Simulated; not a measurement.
# Hg4O3, PBE: a self-consistent calculation at fixed positions

Program: an electronic-structure code (development build), plane waves with its own PAW datasets. The cell is a crystal's, with a point defect. It was generated, and needn't be a real material.

## Input

Lengths are in Å, energies in eV and positions fractional. Keys for the starting density, mixing and convergence are left out.

```yaml
crystal:
  lattice:
    - [6.62007, -0.02023, -0.01266]
    - [-0.016889, 5.441877, -0.015084]
    - [-0.006742, -0.009623, 3.501822]
  atoms:
    - { symbol: Hg, position: [0.112576, 0.261994, 0.229451] }
    - { symbol: Hg, position: [0.387888, 0.750128, 0.745392] }
    - { symbol: Hg, position: [0.611674, 0.260243, 0.260766] }
    - { symbol: Hg, position: [0.88105, 0.735202, 0.747694] }
    - { symbol: O, position: [0.140729, 0.742539, 0.097182] }
    - { symbol: O, position: [0.853805, 0.252401, 0.891326] }
    - { symbol: O, position: [0.643716, 0.756157, 0.405819] }
kpoints:
  mp_grid: { grid: [3, 4, 5], shift: [0.0, 0.5, 0.5] }
magnetization:
  spin_polarized: false
scf:
  occupations: { method: fermi_dirac }
hamiltonian:
  pseudopotentials: { kind: paw }
  xc: pbe
basis:
  ecutwfc: 420
```

## Result

- Free energy: -56949.1280 eV per cell, -8135.5897 eV per atom (its zero depends on the PAW datasets)
- Energy extrapolated to zero smearing: -56949.1164 eV per cell
- Valence electrons: 98
- k-points at the start of the run: 30
- Spin: not polarised

Electrons near each atom are the smooth valence density's integral over a sphere (radii in Å: Hg 1.40, O 0.95). The spheres may overlap, only waves up to 11 Å⁻¹ are summed, and the values aren't ionic charges.

| Atom | Electrons |
|---|---|
| Hg 1 | 18.52 |
| Hg 2 | 18.63 |
| Hg 3 | 18.53 |
| Hg 4 | 18.70 |
| O 5 | 5.55 |
| O 6 | 5.56 |
| O 7 | 5.60 |

Long-wave Fourier components of the smooth valence density, as its integral over the cell times exp(-iG·r), in electrons:

| h k l | d, Å | Re | Im |
|---|---|---|---|
| 1 0 0 | 6.620 | 2.94 | 5.05 |
| 0 1 0 | 5.442 | -4.06 | 5.37 |
| 1 -1 0 | 4.216 | -4.99 | 2.86 |
| 1 1 0 | 4.191 | 1.99 | -4.00 |
| 0 0 1 | 3.502 | 3.92 | -2.42 |
| 2 0 0 | 3.310 | 4.24 | -4.51 |
| 1 0 -1 | 3.100 | 11.7 | -5.98 |
| 1 0 1 | 3.090 | 6.00 | -2.99 |
| 0 1 -1 | 2.952 | 40.8 | -5.25 |
| 0 1 1 | 2.937 | -41.5 | -4.12 |
| 2 -1 0 | 2.836 | 34.1 | 2.22 |
| 2 1 0 | 2.820 | -34.6 | -1.19 |
| 0 2 0 | 2.721 | -57.6 | 1.16 |
| 1 -1 1 | 2.696 | -7.51 | -2.96 |

This state isn't known to be the ground state.
